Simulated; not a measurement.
# Na8S3Os2, r2SCAN: a self-consistent calculation at fixed positions

Program: an electronic-structure code (development build), plane waves with its own PAW datasets. The system is an isolated atom, molecule or cluster in a periodic box.

## Input

Lengths are in Å, energies in eV and positions fractional. Keys for the starting density, mixing and convergence are left out.

```yaml
crystal:
  lattice:
    - [15.092431, 0.0, 0.0]
    - [0.0, 16.007781, 0.0]
    - [0.0, 0.0, 15.945522]
  atoms:
    - { symbol: Na, position: [0.431526154, 0.590965746, 0.669170185] }
    - { symbol: Na, position: [0.400502404, 0.386489995, 0.39529404] }
    - { symbol: Na, position: [0.447963729, 0.598242205, 0.445262341] }
    - { symbol: S, position: [0.51339493, 0.452648178, 0.549807136] }
    - { symbol: Os, position: [0.492517977, 0.404174779, 0.696052312], spin: 2 }
    - { symbol: Os, position: [0.478504916, 0.302765551, 0.561186283], spin: 2 }
    - { symbol: Na, position: [0.321128158, 0.445614481, 0.575518067] }
    - { symbol: Na, position: [0.678871842, 0.371156843, 0.5963629] }
    - { symbol: S, position: [0.567488628, 0.697234449, 0.574808067] }
    - { symbol: S, position: [0.535653764, 0.492273687, 0.303947688] }
    - { symbol: Na, position: [0.630066228, 0.553151222, 0.679541125] }
    - { symbol: Na, position: [0.645998757, 0.559102084, 0.456771746] }
    - { symbol: Na, position: [0.60027259, 0.345045165, 0.409443393] }
kpoints:
  mp_grid: { grid: [1, 1, 1], shift: [0.0, 0.0, 0.0] }
magnetization:
  spin_polarized: true
scf:
  occupations: { method: gaussian, width: 0.0962 }
hamiltonian:
  pseudopotentials: { kind: paw }
  xc: r2scan
basis:
  ecutwfc: 500
```

## Result

- Free energy: -37413.2430 eV per cell, -2877.9418 eV per atom (its zero depends on the PAW datasets)
- Energy extrapolated to zero smearing: -37413.2284 eV per cell
- Valence electrons: 122
- k-points at the start of the run: 1
- Spin: collinear
- Total spin moment of the cell: about 4.0 μB

Electrons near each atom are the smooth valence density's integral over a sphere (radii in Å: Na 1.40, S 1.32, Os 1.40). The spheres may overlap, only waves up to 11 Å⁻¹ are summed, and the values aren't ionic charges. The spin moments are the program's own, from other spheres that don't overlap.

| Atom | Electrons | Spin moment, μB |
|---|---|---|
| Na 1 | 8.19 | -0.02 |
| Na 2 | 8.18 | -0.02 |
| Na 3 | 8.15 | 0.00 |
| S 4 | 5.34 | 0.12 |
| Os 5 | 14.42 | 2.09 |
| Os 6 | 14.47 | 1.35 |
| Na 7 | 8.20 | -0.09 |
| Na 8 | 8.20 | -0.08 |
| S 9 | 5.07 | -0.08 |
| S 10 | 5.07 | 0.10 |
| Na 11 | 8.19 | -0.01 |
| Na 12 | 8.15 | 0.00 |
| Na 13 | 8.19 | -0.02 |

Long-wave Fourier components of the smooth valence density, as its integral over the cell times exp(-iG·r), in electrons:

| h k l | d, Å | Re | Im |
|---|---|---|---|
| 0 1 0 | 16.008 | -88.5 | -26.4 |
| 0 0 1 | 15.945 | -86.8 | 28.7 |
| 1 0 0 | 15.092 | -98.2 | 8.47 |
| 0 1 1 | 11.297 | 65.3 | -0.37 |
| 0 1 -1 | 11.297 | 55.3 | 40.1 |
| 1 1 0 | 10.981 | 68.0 | 16.0 |
| 1 -1 0 | 10.981 | 71.5 | -26.8 |
| 1 0 1 | 10.961 | 66.9 | -28.4 |
| 1 0 -1 | 10.961 | 69.6 | 17.1 |
| 1 1 1 | 9.044 | -48.1 | 2.30 |
| 1 1 -1 | 9.044 | -40.6 | -27.3 |
| 1 -1 1 | 9.044 | -42.4 | 34.5 |
| 1 -1 -1 | 9.044 | -52.4 | 2.78 |
| 0 2 0 | 8.004 | 22.6 | 26.6 |

This state isn't known to be the ground state.
